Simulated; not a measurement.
# AgCuS2, PBE0: a self-consistent calculation at fixed positions

Program: an electronic-structure code (development build), plane waves with its own PAW datasets. The cell is a known structure type with other elements put in, at an estimated volume. It was generated, and needn't be a real material.

## Input

Lengths are in Å, energies in eV and positions fractional. Keys for the starting density, mixing and convergence are left out.

```yaml
crystal:
  lattice:
    - [3.493753, 0.0, 0.0]
    - [-1.746876, 3.02568, 0.0]
    - [0.0, 0.0, 6.827792]
  atoms:
    - { symbol: Ag, position: [0.3333, 0.6667, 0.545], spin: 0.0 }
    - { symbol: Cu, position: [0.0, 0.0, 0.0], spin: 1.0 }
    - { symbol: S, position: [0.3333, 0.6667, 0.186], spin: 0.0 }
    - { symbol: S, position: [0.6667, 0.3333, 0.814], spin: 0.0 }
kpoints:
  mp_grid: { grid: [4, 4, 2], shift: [0, 0, 0] }
magnetization:
  spin_polarized: true
scf:
  occupations: { method: fermi_dirac }
hamiltonian:
  pseudopotentials: { kind: paw }
  xc: pbe0
basis:
  ecutwfc: 420
```

## Result

The hybrid ran on the mesh above. Its free energy and density were then corrected to a 6×6×3 mesh, by adding the change that a PBE run showed between the two meshes.

- Free energy: -16022.3046 eV per cell, -4005.5761 eV per atom (its zero depends on the PAW datasets)
- Valence electrons: 50
- k-points at the start of the run: 14
- Spin: collinear
- Total spin moment of the cell: about 0.6 μB

Electrons near each atom are the smooth valence density's integral over a sphere (radii in Å: Ag 1.40, Cu 1.40, S 1.32). The spheres may overlap, only waves up to 11 Å⁻¹ are summed, and the values aren't ionic charges. The spin moments are the program's own, from other spheres that don't overlap.

| Atom | Electrons | Spin moment, μB |
|---|---|---|
| Ag 1 | 18.00 | 0.04 |
| Cu 2 | 18.73 | 0.23 |
| S 3 | 5.26 | 0.14 |
| S 4 | 5.30 | 0.11 |

Long-wave Fourier components of the smooth valence density, as its integral over the cell times exp(-iG·r), in electrons:

| h k l | d, Å | Re | Im |
|---|---|---|---|
| 0 0 1 | 6.828 | 5.20 | 4.83 |
| 0 0 2 | 3.414 | 22.5 | -7.35 |
| 0 1 0 | 3.026 | 5.60 | 11.0 |
| 1 0 0 | 3.026 | 5.60 | -11.0 |
| 1 -1 0 | 3.026 | 5.60 | 11.0 |
| 0 1 1 | 2.766 | 19.5 | -11.6 |
| 0 1 -1 | 2.766 | 18.2 | -8.23 |
| 1 0 1 | 2.766 | 18.2 | 8.23 |
| 1 0 -1 | 2.766 | 19.5 | 11.6 |
| 1 -1 1 | 2.766 | 19.5 | -11.6 |
| 1 -1 -1 | 2.766 | 18.2 | -8.22 |
| 0 0 3 | 2.276 | 3.49 | 7.38 |
| 0 1 2 | 2.264 | 15.3 | 9.84 |
| 0 1 -2 | 2.264 | 3.00 | 4.58 |

This state isn't known to be the ground state.
